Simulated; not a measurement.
# S3Nb2Na2, r2SCAN: a self-consistent calculation at fixed positions

Program: an electronic-structure code (development build), plane waves with its own PAW datasets. The cell is a crystal's, with a point defect. It was generated, and needn't be a real material.

## Input

Lengths are in Å, energies in eV and positions fractional. Keys for the starting density, mixing and convergence are left out.

```yaml
crystal:
  lattice:
    - [1.706443, 2.956786, 0.073938]
    - [-1.618966, 2.906281, 0.045893]
    - [0.123978, 0.305838, 14.957081]
  atoms:
    - { symbol: S, position: [0.287916, 0.32248, 0.13421] }
    - { symbol: S, position: [0.292336, 0.371352, 0.355746] }
    - { symbol: S, position: [0.7018, 0.637417, 0.853825] }
    - { symbol: Nb, position: [0.983119, 0.024999, 0.251923] }
    - { symbol: Nb, position: [0.995137, 0.995551, 0.749721] }
    - { symbol: Na, position: [0.988773, 0.988431, 0.996274] }
    - { symbol: Na, position: [0.036359, 0.01444, 0.500158] }
kpoints:
  mp_grid: { grid: [6, 6, 2], shift: [0.0, 0.0, 0.0] }
magnetization:
  spin_polarized: false
scf:
  occupations: { method: fermi_dirac }
  lower_state_search: "off"
hamiltonian:
  pseudopotentials: { kind: paw }
  xc: r2scan
basis:
  ecutwfc: 500
```

## Result

- Free energy: -14828.2269 eV per cell, -2118.3181 eV per atom (its zero depends on the PAW datasets)
- Energy extrapolated to zero smearing: -14828.1982 eV per cell
- Valence electrons: 62
- k-points at the start of the run: 40
- Spin: not polarised

Electrons near each atom are the smooth valence density's integral over a sphere (radii in Å: S 1.32, Nb 1.40, Na 1.40). The spheres may overlap, only waves up to 11 Å⁻¹ are summed, and the values aren't ionic charges.

| Atom | Electrons |
|---|---|
| S 1 | 5.44 |
| S 2 | 5.57 |
| S 3 | 5.55 |
| Nb 4 | 11.34 |
| Nb 5 | 11.14 |
| Na 6 | 8.32 |
| Na 7 | 8.25 |

Long-wave Fourier components of the smooth valence density, as its integral over the cell times exp(-iG·r), in electrons:

| h k l | d, Å | Re | Im |
|---|---|---|---|
| 0 0 1 | 14.946 | 3.65 | -4.07 |
| 0 0 2 | 7.473 | -9.64 | 5.55 |
| 0 0 3 | 4.982 | -3.29 | -2.22 |
| 0 0 4 | 3.737 | 20.9 | -2.35 |
| 0 0 5 | 2.989 | -1.54 | 3.08 |
| 1 1 0 | 2.929 | 21.1 | 0.60 |
| 1 0 0 | 2.928 | 23.9 | -2.63 |
| 1 1 1 | 2.896 | 2.73 | 2.86 |
| 1 0 1 | 2.892 | -5.36 | 3.73 |
| 1 0 -1 | 2.855 | 4.67 | 2.83 |
| 0 1 0 | 2.855 | 21.2 | -3.03 |
| 1 1 -1 | 2.852 | -4.61 | 0.05 |
| 0 1 1 | 2.807 | -6.00 | 2.77 |
| 0 1 -1 | 2.801 | 4.77 | 0.89 |

This state isn't known to be the ground state.
